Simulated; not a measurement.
# O2Cs2Hg, r2SCAN: a self-consistent calculation at fixed positions

Program: an electronic-structure code (development build), plane waves with its own PAW datasets. The cell is a known structure type with other elements put in, at an estimated volume. It was generated, and needn't be a real material.

## Input

Lengths are in Å, energies in eV and positions fractional. Keys for the starting density, mixing and convergence are left out.

```yaml
crystal:
  lattice:
    - [0.0, 4.181928, 0.0]
    - [4.181928, 0.0, 0.0]
    - [2.090964, 2.090964, -7.184208]
  atoms:
    - { symbol: O, position: [0.138, 0.138, 0.724] }
    - { symbol: O, position: [0.862, 0.862, 0.276] }
    - { symbol: Cs, position: [0.338, 0.338, 0.324] }
    - { symbol: Cs, position: [0.662, 0.662, 0.676] }
    - { symbol: Hg, position: [0.0, 0.0, 0.0] }
kpoints:
  mp_grid: { grid: [5, 5, 3], shift: [0.5, 0.5, 0.0] }
magnetization:
  spin_polarized: false
scf:
  occupations: { method: fermi_dirac }
  lower_state_search: "off"
hamiltonian:
  pseudopotentials: { kind: paw }
  xc: r2scan
basis:
  ecutwfc: 500
```

## Result

- Free energy: -26337.2012 eV per cell, -5267.4402 eV per atom (its zero depends on the PAW datasets)
- Energy extrapolated to zero smearing: -26337.2012 eV per cell
- Valence electrons: 50
- k-points at the start of the run: 24
- Spin: not polarised

Electrons near each atom are the smooth valence density's integral over a sphere (radii in Å: O 0.95, Cs 1.40, Hg 1.40). The spheres may overlap, only waves up to 11 Å⁻¹ are summed, and the values aren't ionic charges.

| Atom | Electrons |
|---|---|
| O 1 | 5.62 |
| O 2 | 5.62 |
| Cs 3 | 6.73 |
| Cs 4 | 6.73 |
| Hg 5 | 18.86 |

Long-wave Fourier components of the smooth valence density, as its integral over the cell times exp(-iG·r), in electrons:

| h k l | d, Å | Re | Im |
|---|---|---|---|
| 0 0 1 | 7.184 | 9.71 | 0.00 |
| 0 1 0 | 4.015 | 17.0 | 0.00 |
| 0 1 1 | 4.015 | 17.0 | 0.00 |
| 1 0 0 | 4.015 | 17.0 | 0.00 |
| 1 0 1 | 4.015 | 17.0 | 0.00 |
| 0 0 2 | 3.592 | -0.56 | 0.00 |
| 0 1 2 | 3.150 | 11.4 | 0.00 |
| 0 1 -1 | 3.150 | 11.4 | 0.00 |
| 1 0 2 | 3.150 | 11.4 | 0.00 |
| 1 0 -1 | 3.150 | 11.4 | 0.00 |
| 1 1 1 | 2.957 | 27.1 | 0.00 |
| 1 -1 0 | 2.957 | 27.1 | 0.00 |
| 1 1 0 | 2.735 | 7.91 | 0.00 |
| 1 1 2 | 2.735 | 7.91 | 0.00 |

This state isn't known to be the ground state.
